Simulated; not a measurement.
# Lu2Br2O2, r2SCAN: a self-consistent calculation at fixed positions

Program: an electronic-structure code (development build), plane waves with its own PAW datasets. The cell is strained, with displaced atoms. It was generated, and needn't be a real material.

## Input

Lengths are in Å, energies in eV and positions fractional. Keys for the starting density, mixing and convergence are left out.

```yaml
crystal:
  lattice:
    - [3.704454, -0.002701, -0.00021]
    - [-0.002701, 3.706208, 0.001054]
    - [-0.000467, 0.002339, 8.221046]
  atoms:
    - { symbol: Lu, position: [0.762451, 0.737009, 0.363547] }
    - { symbol: Lu, position: [0.272617, 0.239588, 0.631966] }
    - { symbol: Br, position: [0.229552, 0.237823, 0.178066] }
    - { symbol: Br, position: [0.71153, 0.732793, 0.8308] }
    - { symbol: O, position: [0.759444, 0.250045, 0.50633] }
    - { symbol: O, position: [0.250948, 0.758472, 0.507394] }
kpoints:
  mp_grid: { grid: [5, 5, 3], shift: [0.5, 0.5, 0.0] }
magnetization:
  spin_polarized: false
scf:
  occupations: { method: gaussian, width: 0.0158 }
  lower_state_search: "off"
hamiltonian:
  pseudopotentials: { kind: paw }
  xc: r2scan
basis:
  ecutwfc: 500
```

## Result

- Free energy: -36223.6981 eV per cell, -6037.2830 eV per atom (its zero depends on the PAW datasets)
- Energy extrapolated to zero smearing: -36223.6981 eV per cell
- Valence electrons: 76
- k-points at the start of the run: 38
- Spin: not polarised

Electrons near each atom are the smooth valence density's integral over a sphere (radii in Å: Lu 1.40, Br 1.40, O 0.95). The spheres may overlap, only waves up to 11 Å⁻¹ are summed, and the values aren't ionic charges.

| Atom | Electrons |
|---|---|
| Lu 1 | 23.06 |
| Lu 2 | 23.26 |
| Br 3 | 6.18 |
| Br 4 | 6.17 |
| O 5 | 5.88 |
| O 6 | 5.88 |

Long-wave Fourier components of the smooth valence density, as its integral over the cell times exp(-iG·r), in electrons:

| h k l | d, Å | Re | Im |
|---|---|---|---|
| 0 0 1 | 8.221 | -37.0 | -0.04 |
| 0 0 2 | 4.111 | 1.01 | -0.74 |
| 0 1 0 | 3.706 | -0.17 | -0.05 |
| 1 0 0 | 3.704 | -1.40 | 0.03 |
| 0 1 1 | 3.380 | 20.8 | 2.03 |
| 0 1 -1 | 3.378 | -21.1 | -0.83 |
| 1 0 -1 | 3.377 | -20.7 | 4.64 |
| 1 0 1 | 3.377 | 21.3 | -3.71 |
| 0 1 2 | 2.753 | -36.0 | -3.46 |
| 1 0 -2 | 2.752 | 36.6 | -3.49 |
| 0 1 -2 | 2.752 | 36.6 | 2.07 |
| 1 0 2 | 2.752 | -35.9 | 2.14 |
| 0 0 3 | 2.740 | 13.6 | 2.66 |
| 1 -1 0 | 2.622 | 27.0 | -5.33 |

This state isn't known to be the ground state.
